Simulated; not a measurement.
# EuF2, PBEsol +U with spin-orbit coupling: a self-consistent calculation at fixed positions

Program: an electronic-structure code (development build), plane waves with its own PAW datasets. The cell is a known structure type with other elements put in, at an estimated volume, with no exact symmetry. It was generated, and needn't be a real material.

## Input

Lengths are in Å, energies in eV and positions fractional. Keys for the starting density, mixing and convergence are left out.

```yaml
crystal:
  lattice:
    - [0.0, 3.01304767, 3.01304767]
    - [3.01304767, 0.0, 3.01304767]
    - [3.01304767, 3.01304767, 0.0]
  atoms:
    - { symbol: Eu, position: [0.011701972, 0.993956522, 0.003694919] }
    - { symbol: F, position: [0.249414551, 0.269666242, 0.247363806] }
    - { symbol: F, position: [0.764436674, 0.771856237, 0.72065593] }
kpoints:
  mp_grid: { grid: [5, 5, 5], shift: [0.0, 0.0, 0.0] }
magnetization:
  noncollinear: true
  spin_orbit: true
scf:
  occupations: { method: gaussian, width: 0.0308 }
hamiltonian:
  pseudopotentials: { kind: paw_fr }
  xc: pbesol
  hubbard:
    projectors: all-electron-ortho-atomic
    sites: [{ species: Eu, l: f, u_eff: 4.79 }]
    double_counting: amf
basis:
  ecutwfc: 420
```

## Result

- Free energy: -10280.8055 eV per cell, -3426.9352 eV per atom (its zero depends on the PAW datasets)
- Energy extrapolated to zero smearing: -10280.8013 eV per cell
- Valence electrons: 31
- k-points at the start of the run: 63
- Spin: spinor wavefunctions, with every site's spin moment under 0.01 μB

Electrons near each atom are the smooth valence density's integral over a sphere (radii in Å: Eu 1.40, F 0.96). The spheres may overlap, only waves up to 11 Å⁻¹ are summed, and the values aren't ionic charges.

| Atom | Electrons |
|---|---|
| Eu 1 | 14.62 |
| F 2 | 6.67 |
| F 3 | 6.67 |

Eigenvalues of the Hubbard occupation matrices (spin and orbital together):

- Eu 1 4f: 0.00 0.00 0.00 0.00 0.01 0.01 0.36 0.36 1.00 1.00 1.00 1.00 1.00 1.00

Long-wave Fourier components of the smooth valence density, as its integral over the cell times exp(-iG·r), in electrons:

| h k l | d, Å | Re | Im |
|---|---|---|---|
| 0 0 1 | 3.479 | 9.88 | -0.35 |
| 0 1 0 | 3.479 | 10.9 | 0.40 |
| 1 0 0 | 3.479 | 11.4 | -0.82 |
| 1 1 1 | 3.479 | 11.2 | -0.67 |
| 0 1 1 | 3.013 | -1.25 | 0.48 |
| 1 0 1 | 3.013 | -1.30 | -1.57 |
| 1 1 0 | 3.013 | -1.11 | 1.56 |
| 1 2 1 | 2.131 | 15.0 | -1.86 |
| 2 1 1 | 2.131 | 15.0 | -1.87 |
| 0 1 -1 | 2.131 | 14.9 | -1.54 |
| 1 0 -1 | 2.131 | 15.0 | -1.55 |
| 1 1 2 | 2.131 | 15.1 | -0.31 |
| 1 -1 0 | 2.131 | 15.1 | 0.00 |
| 0 1 2 | 1.817 | 6.21 | 0.04 |

A later search on this cell and these settings reached a state 713 meV per atom lower, so the state above isn't the ground state.
